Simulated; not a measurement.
# Sb2Cl11Rb4, r2SCAN: a self-consistent calculation at fixed positions

Program: an electronic-structure code (development build), plane waves with its own PAW datasets. The cell is a crystal's, with a point defect. It was generated, and needn't be a real material.

## Input

Lengths are in Å, energies in eV and positions fractional. Keys for the starting density, mixing and convergence are left out.

```yaml
crystal:
  lattice:
    - [-5.0336, -0.00269, 5.04034]
    - [4.990722, 0.035494, 4.997462]
    - [0.038184, 10.050753, 0.032803]
  atoms:
    - { symbol: Sb, position: [0.003126, 0.995799, 0.004831] }
    - { symbol: Sb, position: [0.519124, 0.519672, 0.488594] }
    - { symbol: Cl, position: [0.755918, 0.237536, 0.976524] }
    - { symbol: Cl, position: [0.003206, 0.008568, 0.246467] }
    - { symbol: Cl, position: [0.510241, 0.510056, 0.751979] }
    - { symbol: Cl, position: [0.26653, 0.766582, 0.98939] }
    - { symbol: Cl, position: [0.73061, 0.26472, 0.532085] }
    - { symbol: Cl, position: [0.002547, 0.016388, 0.735364] }
    - { symbol: Cl, position: [0.513066, 0.513, 0.255229] }
    - { symbol: Cl, position: [0.268588, 0.239465, 0.00259] }
    - { symbol: Cl, position: [0.733498, 0.734052, 0.492201] }
    - { symbol: Cl, position: [0.2453, 0.252076, 0.498733] }
    - { symbol: Cl, position: [0.740572, 0.756211, 0.994231] }
    - { symbol: Rb, position: [0.977988, 0.490067, 0.246617] }
    - { symbol: Rb, position: [0.491075, 0.006604, 0.757134] }
    - { symbol: Rb, position: [0.98559, 0.491612, 0.757724] }
    - { symbol: Rb, position: [0.500384, 0.9892, 0.264212] }
kpoints:
  mp_grid: { grid: [3, 3, 2], shift: [0.5, 0.5, 0.0] }
magnetization:
  spin_polarized: false
scf:
  occupations: { method: fermi_dirac }
  lower_state_search: "off"
hamiltonian:
  pseudopotentials: { kind: paw }
  xc: r2scan
total_charge: -2
basis:
  ecutwfc: 500
```

## Result

- Free energy: -38043.6605 eV per cell, -2237.8624 eV per atom (its zero depends on the PAW datasets)
- Energy extrapolated to zero smearing: -38043.6055 eV per cell
- Valence electrons: 145
- k-points at the start of the run: 10
- Spin: not polarised

Electrons near each atom are the smooth valence density's integral over a sphere (radii in Å: Sb 1.40, Cl 1.28, Rb 1.40). The spheres may overlap, only waves up to 11 Å⁻¹ are summed, and the values aren't ionic charges.

| Atom | Electrons |
|---|---|
| Sb 1 | 13.12 |
| Sb 2 | 13.45 |
| Cl 3 | 6.31 |
| Cl 4 | 6.30 |
| Cl 5 | 6.27 |
| Cl 6 | 6.30 |
| Cl 7 | 6.34 |
| Cl 8 | 6.25 |
| Cl 9 | 6.35 |
| Cl 10 | 6.27 |
| Cl 11 | 6.46 |
| Cl 12 | 6.26 |
| Cl 13 | 6.28 |
| Rb 14 | 7.45 |
| Rb 15 | 7.47 |
| Rb 16 | 7.46 |
| Rb 17 | 7.46 |

Long-wave Fourier components of the smooth valence density, as its integral over the cell times exp(-iG·r), in electrons:

| h k l | d, Å | Re | Im |
|---|---|---|---|
| 0 0 1 | 10.050 | 6.26 | 1.26 |
| 1 0 0 | 7.123 | -2.85 | 9.33 |
| 0 1 0 | 7.062 | 0.54 | -5.13 |
| 1 0 -1 | 5.814 | 25.9 | -7.55 |
| 1 0 1 | 5.809 | 24.3 | -6.77 |
| 0 1 1 | 5.806 | 29.5 | 5.18 |
| 0 1 -1 | 5.751 | 23.8 | 4.12 |
| 0 0 2 | 5.025 | 14.2 | 3.36 |
| 1 1 0 | 5.019 | 14.5 | -10.1 |
| 1 -1 0 | 5.012 | 25.9 | -1.38 |
| 1 1 1 | 4.502 | 3.77 | 4.37 |
| 1 -1 -1 | 4.499 | -6.72 | 3.64 |
| 1 1 -1 | 4.478 | 5.42 | 1.88 |
| 1 -1 1 | 4.471 | -5.47 | -3.28 |

This state isn't known to be the ground state.
